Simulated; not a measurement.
# P11Ag3, PBE: a self-consistent calculation at fixed positions

Program: an electronic-structure code (development build), plane waves with its own PAW datasets. The cell is a slab in vacuum. It was generated, and needn't be a real material.

## Input

Lengths are in Å, energies in eV and positions fractional. Keys for the starting density, mixing and convergence are left out.

```yaml
crystal:
  lattice:
    - [7.613158, 0.0, 0.0]
    - [3.811439, 6.639788, 0.0]
    - [0.0, 0.0, 21.78478084]
  atoms:
    - { symbol: P, position: [0.909312, 0.461175, 0.60924855] }
    - { symbol: P, position: [0.411102, 0.961215, 0.60981935] }
    - { symbol: P, position: [0.523254, 0.102379, 0.5410211] }
    - { symbol: P, position: [0.077364, 0.559883, 0.53731243] }
    - { symbol: Ag, position: [0.792586, 0.806782, 0.46907732] }
    - { symbol: P, position: [0.26686, 0.295149, 0.47905026] }
    - { symbol: P, position: [0.784674, 0.355804, 0.53855579] }
    - { symbol: P, position: [0.32668, 0.809792, 0.5367906] }
    - { symbol: Ag, position: [0.44302, 0.456318, 0.41245334] }
    - { symbol: Ag, position: [0.078513, 0.085998, 0.46790206] }
    - { symbol: P, position: [0.566993, 0.307708, 0.6032452] }
    - { symbol: P, position: [0.255136, 0.617176, 0.60540292] }
    - { symbol: P, position: [0.592286, 0.612002, 0.47714045] }
    - { symbol: P, position: [0.939925, 0.94547, 0.39018065] }
kpoints:
  mp_grid: { grid: [3, 3, 1], shift: [0.0, 0.5, 0.0] }
magnetization:
  spin_polarized: false
scf:
  occupations: { method: fermi_dirac }
  lower_state_search: "off"
hamiltonian:
  pseudopotentials: { kind: paw }
  xc: pbe
efield:
  axis: 3
  dipole_correction: true
basis:
  ecutwfc: 420
```

## Result

- Free energy: -31079.6397 eV per cell, -2219.9743 eV per atom (its zero depends on the PAW datasets)
- Energy extrapolated to zero smearing: -31079.4972 eV per cell
- Valence electrons: 112
- k-points at the start of the run: 5
- Spin: not polarised

Electrons near each atom are the smooth valence density's integral over a sphere (radii in Å: P 1.39, Ag 1.40). The spheres may overlap, only waves up to 11 Å⁻¹ are summed, and the values aren't ionic charges.

| Atom | Electrons |
|---|---|
| P 1 | 4.36 |
| P 2 | 4.37 |
| P 3 | 4.75 |
| P 4 | 4.74 |
| Ag 5 | 18.04 |
| P 6 | 4.62 |
| P 7 | 4.74 |
| P 8 | 4.69 |
| Ag 9 | 17.92 |
| Ag 10 | 18.06 |
| P 11 | 4.49 |
| P 12 | 4.50 |
| P 13 | 4.66 |
| P 14 | 4.05 |

Long-wave Fourier components of the smooth valence density, as its integral over the cell times exp(-iG·r), in electrons:

| h k l | d, Å | Re | Im |
|---|---|---|---|
| 0 0 1 | 21.785 | -101 | -4.84 |
| 0 0 2 | 10.892 | 72.3 | 11.1 |
| 0 0 3 | 7.262 | -38.6 | -18.3 |
| 0 1 0 | 6.640 | -1.92 | 1.35 |
| 1 1 0 | 6.607 | 8.90 | 5.37 |
| 1 0 0 | 6.603 | -1.49 | -1.04 |
| 0 1 1 | 6.351 | 0.20 | -2.06 |
| 0 1 -1 | 6.351 | -0.67 | -1.56 |
| 1 1 1 | 6.322 | -0.54 | -11.7 |
| 1 1 -1 | 6.322 | -12.2 | 4.56 |
| 1 0 1 | 6.319 | 0.21 | 0.04 |
| 1 0 -1 | 6.319 | -1.24 | 0.15 |
| 0 1 2 | 5.670 | 5.07 | 3.47 |
| 0 1 -2 | 5.670 | 6.64 | 2.66 |

This state isn't known to be the ground state.
